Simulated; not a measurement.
# Pb4O2F2Cl2, a composed functional: a self-consistent calculation at fixed positions

Program: an electronic-structure code (development build), plane waves with its own PAW datasets. The cell matches entry 9012905 of the Crystallography Open Database, at 0.976 times its volume per atom.

## Input

Lengths are in Å, energies in eV and positions fractional. Keys for the starting density, mixing and convergence are left out.

```yaml
crystal:
  lattice:
    - [-5.68221324, 0.0, 0.0]
    - [0.0, -2.84110662, 6.22848644]
    - [0.0, 2.84110662, 6.22848644]
  atoms:
    - { symbol: Pb, position: [0.7806, 0.89638, 0.39638] }
    - { symbol: Pb, position: [0.2194, 0.39638, 0.89638] }
    - { symbol: Pb, position: [0.7806, 0.60362, 0.10362] }
    - { symbol: Pb, position: [0.2194, 0.10362, 0.60362] }
    - { symbol: O, position: [0.0, 0.25, 0.25] }
    - { symbol: O, position: [0.0, 0.75, 0.75] }
    - { symbol: F, position: [0.5, 0.25, 0.25] }
    - { symbol: F, position: [0.5, 0.75, 0.75] }
    - { symbol: Cl, position: [0.7803, 0.25, 0.75] }
    - { symbol: Cl, position: [0.2197, 0.75, 0.25] }
kpoints:
  mp_grid: { grid: [3, 4, 4], shift: [0.0, 0.5, 0.5] }
magnetization:
  spin_polarized: false
scf:
  occupations: { method: fermi_dirac }
  lower_state_search: "off"
hamiltonian:
  pseudopotentials: { kind: paw }
  xc: { exchange: r2scan, correlation: pbe }
basis:
  ecutwfc: 500
```

## Result

- Free energy: -52607.0503 eV per cell, -5260.7050 eV per atom (its zero depends on the PAW datasets)
- Energy extrapolated to zero smearing: -52607.0503 eV per cell
- Valence electrons: 96
- k-points at the start of the run: 12
- Spin: not polarised

Electrons near each atom are the smooth valence density's integral over a sphere (radii in Å: Pb 1.40, O 0.95, F 0.96, Cl 1.28). The spheres may overlap, only waves up to 11 Å⁻¹ are summed, and the values aren't ionic charges.

| Atom | Electrons |
|---|---|
| Pb 1 | 11.86 |
| Pb 2 | 11.86 |
| Pb 3 | 11.86 |
| Pb 4 | 11.86 |
| O 5 | 5.72 |
| O 6 | 5.72 |
| F 7 | 6.74 |
| F 8 | 6.74 |
| Cl 9 | 6.23 |
| Cl 10 | 6.23 |

Long-wave Fourier components of the smooth valence density, as its integral over the cell times exp(-iG·r), in electrons:

| h k l | d, Å | Re | Im |
|---|---|---|---|
| 0 1 1 | 6.229 | -24.9 | 0.00 |
| 1 0 0 | 5.682 | 8.84 | 0.00 |
| 1 1 1 | 4.198 | 1.80 | 0.00 |
| 1 -1 -1 | 4.198 | 1.80 | 0.00 |
| 1 0 1 | 3.824 | 12.7 | 0.00 |
| 1 0 -1 | 3.824 | -12.7 | 0.00 |
| 1 1 0 | 3.824 | -12.7 | 0.00 |
| 1 -1 0 | 3.824 | 12.7 | 0.00 |
| 0 2 2 | 3.114 | 1.29 | 0.00 |
| 1 1 2 | 2.887 | -32.6 | 0.00 |
| 1 2 1 | 2.887 | 32.6 | 0.00 |
| 1 -2 -1 | 2.887 | -32.6 | 0.00 |
| 1 -1 -2 | 2.887 | 32.6 | 0.00 |
| 0 1 -1 | 2.841 | -15.3 | 0.00 |

This state isn't known to be the ground state.
